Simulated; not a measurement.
# TlIrAs, PBEsol: a self-consistent calculation at fixed positions

Program: an electronic-structure code (development build), plane waves with its own PAW datasets. The cell is a known structure type with other elements put in, then strained and with its atoms displaced. It was generated, and needn't be a real material.

## Input

Lengths are in Å, energies in eV and positions fractional. Keys for the starting density, mixing and convergence are left out.

```yaml
crystal:
  lattice:
    - [0.014517, 3.199655, 3.298496]
    - [3.229837, 0.058222, 3.254791]
    - [3.214044, 3.140157, 0.074015]
  atoms:
    - { symbol: Tl, position: [0.256257, 0.284803, 0.247925] }
    - { symbol: Ir, position: [0.00704, 0.003025, 0.008792] }
    - { symbol: As, position: [0.503974, 0.498447, 0.472187] }
kpoints:
  mp_grid: { grid: [5, 5, 5], shift: [0.0, 0.0, 0.5] }
magnetization:
  spin_polarized: false
scf:
  occupations: { method: fermi_dirac }
  lower_state_search: "off"
hamiltonian:
  pseudopotentials: { kind: paw }
  xc: pbesol
basis:
  ecutwfc: 420
```

## Result

- Free energy: -27904.4574 eV per cell, -9301.4858 eV per atom (its zero depends on the PAW datasets)
- Energy extrapolated to zero smearing: -27904.4154 eV per cell
- Valence electrons: 45
- k-points at the start of the run: 63
- Spin: not polarised

Electrons near each atom are the smooth valence density's integral over a sphere (radii in Å: Tl 1.40, Ir 1.40, As 1.40). The spheres may overlap, only waves up to 11 Å⁻¹ are summed, and the values aren't ionic charges.

| Atom | Electrons |
|---|---|
| Tl 1 | 11.56 |
| Ir 2 | 15.79 |
| As 3 | 13.82 |

Long-wave Fourier components of the smooth valence density, as its integral over the cell times exp(-iG·r), in electrons:

| h k l | d, Å | Re | Im |
|---|---|---|---|
| 1 1 1 | 3.748 | 2.75 | 4.95 |
| 1 0 0 | 3.727 | 0.30 | -8.62 |
| 0 1 0 | 3.658 | -1.20 | -8.37 |
| 0 0 1 | 3.634 | 0.82 | -10.8 |
| 1 1 0 | 3.238 | 13.9 | 1.07 |
| 0 1 1 | 3.215 | 13.6 | 2.64 |
| 1 0 1 | 3.139 | 13.3 | 0.67 |
| 2 1 1 | 2.297 | 19.8 | -1.45 |
| 1 2 1 | 2.292 | 19.4 | -1.78 |
| 1 0 -1 | 2.271 | 19.7 | -1.77 |
| 1 -1 0 | 2.247 | 19.5 | 0.38 |
| 1 1 2 | 2.245 | 18.9 | 0.32 |
| 0 1 -1 | 2.213 | 19.0 | -2.08 |
| 2 2 1 | 1.971 | -3.27 | -5.20 |

This state isn't known to be the ground state.
